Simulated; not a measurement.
# SnSb, HSE06 with spin-orbit coupling: a self-consistent calculation at fixed positions

Program: an electronic-structure code (development build), plane waves with its own PAW datasets. The cell is a known structure type with other elements put in, at an estimated volume. It was generated, and needn't be a real material.

## Input

Lengths are in Å, energies in eV and positions fractional. Keys for the starting density, mixing and convergence are left out.

```yaml
crystal:
  lattice:
    - [0.0, 3.18848, 3.18848]
    - [3.18848, 0.0, 3.18848]
    - [3.18848, 3.18848, 0.0]
  atoms:
    - { symbol: Sn, position: [0.0, 0.0, 0.0] }
    - { symbol: Sb, position: [0.25, 0.25, 0.25] }
kpoints:
  mp_grid: { grid: [3, 3, 3], shift: [0, 0, 0] }
magnetization:
  noncollinear: true
  spin_orbit: true
scf:
  occupations: { method: fermi_dirac }
hamiltonian:
  pseudopotentials: { kind: paw_fr }
  xc: hse06
basis:
  ecutwfc: 420
```

## Result

The hybrid ran on the mesh above. Its free energy and density were then corrected to a 5×5×5 mesh, by adding the change that a PBE run showed between the two meshes.

- Free energy: -12512.2926 eV per cell, -6256.1463 eV per atom (its zero depends on the PAW datasets)
- Valence electrons: 29
- k-points at the start of the run: 4
- Spin: spinor wavefunctions, with every site's spin moment under 0.01 μB

Electrons near each atom are the smooth valence density's integral over a sphere (radii in Å: Sn 1.40, Sb 1.40). The spheres may overlap, only waves up to 11 Å⁻¹ are summed, and the values aren't ionic charges.

| Atom | Electrons |
|---|---|
| Sn 1 | 12.34 |
| Sb 2 | 13.23 |

Long-wave Fourier components of the smooth valence density, as its integral over the cell times exp(-iG·r), in electrons:

| h k l | d, Å | Re | Im |
|---|---|---|---|
| 0 0 1 | 3.682 | 9.48 | -10.3 |
| 0 1 0 | 3.682 | 9.48 | -10.3 |
| 1 0 0 | 3.682 | 9.48 | -10.3 |
| 1 1 1 | 3.682 | 9.48 | 10.3 |
| 0 1 1 | 3.188 | -0.75 | 0.00 |
| 1 0 1 | 3.188 | -0.75 | 0.00 |
| 1 1 0 | 3.188 | -0.75 | 0.00 |
| 0 1 -1 | 2.255 | 12.8 | 0.00 |
| 1 0 -1 | 2.255 | 12.8 | 0.00 |
| 1 1 2 | 2.255 | 12.8 | 0.00 |
| 1 2 1 | 2.255 | 12.8 | 0.00 |
| 1 -1 0 | 2.255 | 12.8 | 0.00 |
| 2 1 1 | 2.255 | 12.8 | 0.00 |
| 0 1 2 | 1.923 | 4.90 | 5.52 |

This state isn't known to be the ground state.
